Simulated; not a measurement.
# HoS2La, PBE +U with spin-orbit coupling: a self-consistent calculation at fixed positions

Program: an electronic-structure code (development build), plane waves with its own PAW datasets. The cell is a known structure type with other elements put in, at an estimated volume. It was generated, and needn't be a real material.

## Input

Lengths are in Å, energies in eV and positions fractional. Keys for the starting density, mixing and convergence are left out.

```yaml
crystal:
  lattice:
    - [2.084505, 3.610468, 0.0]
    - [-2.084505, 3.610468, 0.0]
    - [0.0, -2.406975, 6.971231]
  atoms:
    - { symbol: Ho, position: [0.0, 0.0, 0.0], spin: 4, spin_axis: [0.36732, 0.07593, 0.92699] }
    - { symbol: S, position: [0.25749, 0.25749, 0.77247] }
    - { symbol: S, position: [0.74251, 0.74251, 0.22753] }
    - { symbol: La, position: [0.5, 0.5, 0.5] }
kpoints:
  mp_grid: { grid: [5, 5, 3], shift: [0.0, 0.0, 0.0] }
magnetization:
  noncollinear: true
  spin_orbit: true
scf:
  occupations: { method: fermi_dirac }
hamiltonian:
  pseudopotentials: { kind: paw_fr }
  xc: pbe
  hubbard:
    sites: [{ species: Ho, l: f, u_eff: 3.36 }]
    projectors: all-electron-ortho-atomic
basis:
  ecutwfc: 420
```

## Result

- Free energy: -19399.8689 eV per cell, -4849.9672 eV per atom (its zero depends on the PAW datasets)
- Energy extrapolated to zero smearing: -19399.8114 eV per cell
- Valence electrons: 44
- k-points at the start of the run: 38
- Spin: spinor wavefunctions
- Total spin moment of the cell: about (0.0, -0.1, 3.0) μB

Electrons near each atom are the smooth valence density's integral over a sphere (radii in Å: Ho 1.40, S 1.32, La 1.40). The spheres may overlap, only waves up to 11 Å⁻¹ are summed, and the values aren't ionic charges. The spin moments are the program's own, under a smooth weight round each atom that overlaps its neighbours', so an atom can show some of a neighbour's spin and they needn't add up to the total.

| Atom | Electrons | Spin moment (x, y, z), μB |
|---|---|---|
| Ho 1 | 18.89 | 0.02, -0.12, 2.95 |
| S 2 | 5.36 | 0.00, 0.00, 0.00 |
| S 3 | 5.36 | 0.00, 0.00, 0.00 |
| La 4 | 8.17 | 0.00, 0.00, -0.01 |

Eigenvalues of the Hubbard occupation matrices (spin and orbital together):

- Ho 1 4f: 0.00 0.00 0.00 0.72 0.99 0.99 0.99 1.00 1.00 1.00 1.00 1.00 1.00 1.00

Long-wave Fourier components of the smooth valence density, as its integral over the cell times exp(-iG·r), in electrons:

| h k l | d, Å | Re | Im |
|---|---|---|---|
| 0 0 1 | 6.971 | 11.6 | 0.00 |
| 0 1 0 | 3.558 | 9.60 | 0.00 |
| 1 0 0 | 3.558 | 9.60 | 0.00 |
| 1 1 -1 | 3.558 | 9.60 | 0.00 |
| 0 0 2 | 3.486 | 13.5 | 0.00 |
| 1 1 0 | 3.413 | 13.1 | 0.00 |
| 0 1 -1 | 3.413 | 13.1 | 0.00 |
| 1 0 -1 | 3.413 | 13.1 | 0.00 |
| 0 1 1 | 2.971 | 22.6 | 0.00 |
| 1 0 1 | 2.971 | 22.6 | 0.00 |
| 1 1 -2 | 2.971 | 22.6 | 0.00 |
| 1 1 1 | 2.733 | 8.32 | 0.00 |
| 0 1 -2 | 2.733 | 8.32 | 0.00 |
| 1 0 -2 | 2.733 | 8.32 | 0.00 |

This state isn't known to be the ground state. An open f shell has many self-consistent states, and a run often ends in a higher one.
